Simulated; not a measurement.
# Ti2Pb2O6, PBE +U: a self-consistent calculation at fixed positions

Program: an electronic-structure code (development build), plane waves with its own PAW datasets. The cell matches entry 1525905 of the Crystallography Open Database, at 0.981 times its volume per atom.

## Input

Lengths are in Å, energies in eV and positions fractional. Keys for the starting density, mixing and convergence are left out.

```yaml
crystal:
  lattice:
    - [3.87611566, 3.87611566, 0.0]
    - [0.0, 3.87611566, 4.12526215]
    - [3.87611566, 0.0, 4.12526215]
  atoms:
    - { symbol: Ti, position: [0.48315, 0.51685, 0.51685] }
    - { symbol: Ti, position: [0.98315, 0.01685, 0.01685] }
    - { symbol: Pb, position: [0.25, 0.25, 0.25] }
    - { symbol: Pb, position: [0.75, 0.75, 0.75] }
    - { symbol: O, position: [0.1956, 0.8044, 0.8044] }
    - { symbol: O, position: [0.6956, 0.3044, 0.3044] }
    - { symbol: O, position: [0.19385, 0.80615, 0.30615] }
    - { symbol: O, position: [0.69385, 0.30615, 0.80615] }
    - { symbol: O, position: [0.19385, 0.30615, 0.80615] }
    - { symbol: O, position: [0.69385, 0.80615, 0.30615] }
kpoints:
  mp_grid: { grid: [4, 4, 4], shift: [0.0, 0.5, 0.5] }
magnetization:
  spin_polarized: true
scf:
  occupations: { method: fermi_dirac }
hamiltonian:
  pseudopotentials: { kind: paw }
  xc: pbe
  hubbard:
    projectors: all-electron-ortho-atomic
    sites: [{ species: Ti, l: d, u_eff: 6.83 }]
basis:
  ecutwfc: 420
```

## Result

- Free energy: -32213.3239 eV per cell, -3221.3324 eV per atom (its zero depends on the PAW datasets)
- Energy extrapolated to zero smearing: -32213.3239 eV per cell
- Valence electrons: 88
- k-points at the start of the run: 11
- Spin: collinear, with every site's spin moment under 0.01 μB

Electrons near each atom are the smooth valence density's integral over a sphere (radii in Å: Ti 1.40, Pb 1.40, O 0.95). The spheres may overlap, only waves up to 11 Å⁻¹ are summed, and the values aren't ionic charges.

| Atom | Electrons |
|---|---|
| Ti 1 | 12.01 |
| Ti 2 | 12.01 |
| Pb 3 | 11.87 |
| Pb 4 | 11.87 |
| O 5 | 5.75 |
| O 6 | 5.75 |
| O 7 | 5.76 |
| O 8 | 5.76 |
| O 9 | 5.76 |
| O 10 | 5.76 |

Long-wave Fourier components of the smooth valence density, as its integral over the cell times exp(-iG·r), in electrons:

| h k l | d, Å | Re | Im |
|---|---|---|---|
| 0 1 1 | 4.125 | 5.52 | -10.5 |
| 1 0 1 | 3.876 | 8.46 | 0.00 |
| 1 1 0 | 3.876 | 8.46 | 0.00 |
| 1 0 -1 | 2.825 | 20.5 | -2.65 |
| 1 1 2 | 2.825 | 20.5 | 2.65 |
| 1 2 1 | 2.825 | 20.5 | 2.65 |
| 1 -1 0 | 2.825 | 20.5 | -2.65 |
| 0 1 -1 | 2.741 | 18.1 | 0.00 |
| 2 1 1 | 2.741 | 18.1 | 0.00 |
| 0 0 2 | 2.283 | -16.4 | 11.7 |
| 0 2 0 | 2.283 | -16.4 | 11.7 |
| 2 0 0 | 2.283 | -16.4 | -11.7 |
| 2 2 2 | 2.283 | -16.4 | 11.7 |
| 0 2 2 | 2.063 | 21.3 | -23.0 |

This state isn't known to be the ground state.
